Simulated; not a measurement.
# MgTm, PBE: a self-consistent calculation at fixed positions

Program: an electronic-structure code (development build), plane waves with its own PAW datasets. The cell is a known structure type with other elements put in, then strained and with its atoms displaced. It was generated, and needn't be a real material.

## Input

Lengths are in Å, energies in eV and positions fractional. Keys for the starting density, mixing and convergence are left out.

```yaml
crystal:
  lattice:
    - [3.611181, 0.001182, 7.3e-05]
    - [0.001182, 3.664543, 0.000349]
    - [7.3e-05, 0.000349, 3.568655]
  atoms:
    - { symbol: Mg, position: [0.039578, 0.004567, 0.031702] }
    - { symbol: Tm, position: [0.489696, 0.543066, 0.508529] }
kpoints:
  mp_grid: { grid: [5, 5, 5], shift: [0.0, 0.0, 0.0] }
magnetization:
  spin_polarized: false
scf:
  occupations: { method: fermi_dirac }
  lower_state_search: "off"
hamiltonian:
  pseudopotentials: { kind: paw }
  xc: pbe
basis:
  ecutwfc: 420
```

## Result

- Free energy: -14835.0900 eV per cell, -7417.5450 eV per atom (its zero depends on the PAW datasets)
- Energy extrapolated to zero smearing: -14834.9105 eV per cell
- Valence electrons: 33
- k-points at the start of the run: 63
- Spin: not polarised

Electrons near each atom are the smooth valence density's integral over a sphere (radii in Å: Mg 1.40, Tm 1.40). The spheres may overlap, only waves up to 11 Å⁻¹ are summed, and the values aren't ionic charges.

| Atom | Electrons |
|---|---|
| Mg 1 | 9.10 |
| Tm 2 | 20.91 |

Long-wave Fourier components of the smooth valence density, as its integral over the cell times exp(-iG·r), in electrons:

| h k l | d, Å | Re | Im |
|---|---|---|---|
| 0 1 0 | 3.664 | -9.06 | 4.45 |
| 1 0 0 | 3.611 | -9.82 | -3.03 |
| 0 0 1 | 3.569 | -9.69 | -0.60 |
| 1 1 0 | 2.573 | 20.4 | -4.73 |
| 1 -1 0 | 2.571 | 19.9 | 3.28 |
| 0 1 1 | 2.557 | 19.9 | -6.02 |
| 0 1 -1 | 2.556 | 20.4 | -1.96 |
| 1 0 1 | 2.538 | 20.1 | -2.67 |
| 1 0 -1 | 2.538 | 20.6 | 1.35 |
| 1 1 1 | 2.087 | -6.60 | 0.44 |
| 1 1 -1 | 2.087 | -6.23 | 1.39 |
| 1 -1 -1 | 2.086 | -5.44 | -4.75 |
| 1 -1 1 | 2.086 | -6.38 | -5.78 |
| 0 2 0 | 1.832 | 14.6 | -5.81 |

This state isn't known to be the ground state.
